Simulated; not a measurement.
# BHf3Tm, a composed functional +U: a self-consistent calculation at fixed positions

Program: an electronic-structure code (development build), plane waves with its own PAW datasets. The cell is a known structure type with other elements put in, at an estimated volume. It was generated, and needn't be a real material.

## Input

Lengths are in Å, energies in eV and positions fractional. Keys for the starting density, mixing and convergence are left out.

```yaml
crystal:
  lattice:
    - [4.533919, 0.0, 0.0]
    - [0.0, 4.533919, 0.0]
    - [0.0, 0.0, 4.533919]
  symmetry: { detect: false, time_reversal: true }
  atoms:
    - { symbol: B, position: [0.5, 0.5, 0.5] }
    - { symbol: Hf, position: [0.0, 0.5, 0.5] }
    - { symbol: Hf, position: [0.5, 0.0, 0.5] }
    - { symbol: Hf, position: [0.5, 0.5, 0.0] }
    - { symbol: Tm, position: [0.0, 0.0, 0.0] }
kpoints:
  mp_grid: { grid: [4, 4, 4], shift: [0.5, 0.5, 0.5] }
magnetization:
  spin_polarized: false
scf:
  occupations: { method: cold, width: 0.0132 }
hamiltonian:
  pseudopotentials: { kind: paw }
  xc: { exchange: r2scan, correlation: pbesol }
  hubbard:
    projectors: all-electron-ortho-atomic
    sites: [{ species: Tm, l: f, u_eff: 6.64 }]
basis:
  ecutwfc: 500
```

## Result

- Free energy: -60323.0504 eV per cell, -12064.6101 eV per atom (its zero depends on the PAW datasets)
- Energy extrapolated to zero smearing: -60323.0505 eV per cell
- Valence electrons: 104
- k-points at the start of the run: 32
- Spin: not polarised

Electrons near each atom are the smooth valence density's integral over a sphere (radii in Å: B 1.15, Hf 1.40, Tm 1.40). The spheres may overlap, only waves up to 11 Å⁻¹ are summed, and the values aren't ionic charges.

| Atom | Electrons |
|---|---|
| B 1 | 3.35 |
| Hf 2 | 24.19 |
| Hf 3 | 24.19 |
| Hf 4 | 24.19 |
| Tm 5 | 20.91 |

Eigenvalues of the Hubbard occupation matrices (for one spin):

- Tm 5 4f: 0.07 1.00 1.00 1.00 1.00 1.00 1.00

Long-wave Fourier components of the smooth valence density, as its integral over the cell times exp(-iG·r), in electrons:

| h k l | d, Å | Re | Im |
|---|---|---|---|
| 0 0 1 | 4.534 | -4.78 | 0.00 |
| 0 1 0 | 4.534 | -4.78 | 0.00 |
| 1 0 0 | 4.534 | -4.78 | 0.00 |
| 0 1 1 | 3.206 | -0.23 | 0.00 |
| 0 1 -1 | 3.206 | -0.27 | 0.00 |
| 1 0 1 | 3.206 | -0.23 | 0.00 |
| 1 0 -1 | 3.206 | -0.27 | 0.00 |
| 1 1 0 | 3.206 | -0.27 | 0.00 |
| 1 -1 0 | 3.206 | -0.23 | 0.00 |
| 1 1 1 | 2.618 | 60.2 | 0.00 |
| 1 1 -1 | 2.618 | 60.2 | 0.00 |
| 1 -1 1 | 2.618 | 60.2 | 0.00 |
| 1 -1 -1 | 2.618 | 60.2 | 0.00 |
| 0 0 2 | 2.267 | 55.4 | 0.00 |

This state isn't known to be the ground state.
